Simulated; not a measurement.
# Cr2S4, r2SCAN: a self-consistent calculation at fixed positions

Program: an electronic-structure code (development build), plane waves with its own PAW datasets. The cell is a known structure type with other elements put in, then strained and with its atoms displaced. It was generated, and needn't be a real material.

## Input

Lengths are in Å, energies in eV and positions fractional. Keys for the starting density, mixing and convergence are left out.

```yaml
crystal:
  lattice:
    - [1.527057, 2.711566, -0.01152]
    - [-1.544858, 2.721844, -0.000257]
    - [-0.044018, -0.026572, 11.997642]
  atoms:
    - { symbol: Cr, position: [0.27939, 0.431462, 0.248746] }
    - { symbol: Cr, position: [0.69088, 0.658371, 0.730141] }
    - { symbol: S, position: [0.286458, 0.394917, 0.621982] }
    - { symbol: S, position: [0.603834, 0.751589, 0.095078] }
    - { symbol: S, position: [0.337717, 0.263664, 0.869158] }
    - { symbol: S, position: [0.591923, 0.726699, 0.374366] }
kpoints:
  mp_grid: { grid: [7, 7, 2], shift: [0.5, 0.5, 0.5] }
magnetization:
  spin_polarized: false
scf:
  occupations: { method: gaussian, width: 0.2663 }
  lower_state_search: "off"
hamiltonian:
  pseudopotentials: { kind: paw }
  xc: r2scan
basis:
  ecutwfc: 500
```

## Result

- Free energy: -10390.4994 eV per cell, -1731.7499 eV per atom (its zero depends on the PAW datasets)
- Energy extrapolated to zero smearing: -10390.4765 eV per cell
- Valence electrons: 52
- k-points at the start of the run: 49
- Spin: not polarised

Electrons near each atom are the smooth valence density's integral over a sphere (radii in Å: Cr 1.40, S 1.32). The spheres may overlap, only waves up to 11 Å⁻¹ are summed, and the values aren't ionic charges.

| Atom | Electrons |
|---|---|
| Cr 1 | 13.46 |
| Cr 2 | 14.02 |
| S 3 | 5.64 |
| S 4 | 5.13 |
| S 5 | 5.26 |
| S 6 | 5.38 |

Long-wave Fourier components of the smooth valence density, as the integral over the cell of the density times exp(-iG·r), in electrons:

| h k l | d, Å | Re | Im |
|---|---|---|---|
| 0 0 1 | 11.997 | -1.11 | 0.76 |
| 0 0 2 | 5.999 | -22.9 | -2.94 |
| 0 0 3 | 3.999 | 5.16 | -0.41 |
| 0 0 4 | 2.999 | 7.91 | 2.35 |
| 1 1 0 | 2.717 | -12.1 | 0.96 |
| 0 1 0 | 2.682 | -14.7 | 4.44 |
| 1 0 0 | 2.666 | -9.64 | -1.83 |
| 1 1 -1 | 2.652 | -11.0 | 3.81 |
| 1 1 1 | 2.647 | 10.5 | -3.02 |
| 0 1 1 | 2.619 | -3.99 | 0.91 |
| 0 1 -1 | 2.615 | 7.56 | -3.19 |
| 1 0 -1 | 2.608 | 12.0 | -0.05 |
| 1 0 1 | 2.598 | -12.2 | -1.07 |
| 1 1 -2 | 2.479 | 6.92 | -2.77 |

This state isn't known to be the ground state. Spin polarisation was switched off, and a magnetic state may lie much lower.
